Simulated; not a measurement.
# Ga2SiCd3Rh3, r2SCAN +U: a self-consistent calculation at fixed positions

Program: an electronic-structure code (development build), plane waves with its own PAW datasets. The cell is a known structure type with other elements put in, at an estimated volume. It was generated, and needn't be a real material.

## Input

Lengths are in Å, energies in eV and positions fractional. Keys for the starting density, mixing and convergence are left out.

```yaml
crystal:
  lattice:
    - [6.75461601, 0.0, 0.0]
    - [-3.377308, 5.84967421, 0.0]
    - [0.0, 0.0, 4.12372801]
  atoms:
    - { symbol: Ga, position: [0.3333, 0.6667, 0.0] }
    - { symbol: Ga, position: [0.6667, 0.3333, 0.0] }
    - { symbol: Si, position: [0.0, 0.0, 0.5] }
    - { symbol: Cd, position: [0.257, 0.0, 0.0] }
    - { symbol: Cd, position: [0.743, 0.743, 0.0] }
    - { symbol: Cd, position: [0.0, 0.257, 0.0] }
    - { symbol: Rh, position: [0.563, 0.0, 0.5] }
    - { symbol: Rh, position: [0.437, 0.437, 0.5] }
    - { symbol: Rh, position: [0.0, 0.563, 0.5] }
kpoints:
  mp_grid: { grid: [3, 3, 5], shift: [0.0, 0.0, 0.5] }
magnetization:
  spin_polarized: false
scf:
  occupations: { method: cold, width: 0.0374 }
  lower_state_search: "off"
hamiltonian:
  pseudopotentials: { kind: paw }
  xc: r2scan
  hubbard:
    projectors: all-electron-ortho-atomic
    sites: [{ species: Rh, l: d, u_eff: 1.09 }]
basis:
  ecutwfc: 500
```

## Result

- Free energy: -52266.0705 eV per cell, -5807.3412 eV per atom (its zero depends on the PAW datasets)
- Energy extrapolated to zero smearing: -52266.0698 eV per cell
- Valence electrons: 141
- k-points at the start of the run: 12
- Spin: not polarised

Electrons near each atom are the smooth valence density's integral over a sphere (radii in Å: Ga 1.40, Si 1.40, Cd 1.40, Rh 1.40). The spheres may overlap, only waves up to 11 Å⁻¹ are summed, and the values aren't ionic charges.

| Atom | Electrons |
|---|---|
| Ga 1 | 12.06 |
| Ga 2 | 12.06 |
| Si 3 | 3.23 |
| Cd 4 | 18.94 |
| Cd 5 | 18.94 |
| Cd 6 | 18.94 |
| Rh 7 | 15.97 |
| Rh 8 | 15.97 |
| Rh 9 | 15.97 |

Eigenvalues of the Hubbard occupation matrices (for one spin):

- Rh 7 4d: 0.80 0.84 0.88 0.88 0.89
- Rh 8 4d: 0.80 0.84 0.88 0.88 0.89
- Rh 9 4d: 0.80 0.84 0.88 0.88 0.89

Long-wave Fourier components of the smooth valence density, as its integral over the cell times exp(-iG·r), in electrons:

| h k l | d, Å | Re | Im |
|---|---|---|---|
| 1 0 0 | 5.850 | -5.22 | 0.00 |
| 0 1 0 | 5.850 | -5.22 | 0.00 |
| 1 -1 0 | 5.850 | -5.23 | 0.00 |
| 0 0 1 | 4.124 | 27.0 | 0.00 |
| 1 1 0 | 3.377 | -8.47 | -12.7 |
| 2 -1 0 | 3.377 | -8.47 | 12.7 |
| 1 -2 0 | 3.377 | -8.47 | -12.7 |
| 1 0 1 | 3.370 | 12.1 | 0.00 |
| 1 0 -1 | 3.370 | 12.1 | 0.00 |
| 0 1 1 | 3.370 | 12.1 | 0.00 |
| 0 1 -1 | 3.370 | 12.1 | 0.00 |
| 1 -1 1 | 3.370 | 12.1 | 0.00 |
| 1 -1 -1 | 3.370 | 12.1 | 0.00 |
| 2 0 0 | 2.925 | 4.29 | 0.00 |

This state isn't known to be the ground state.
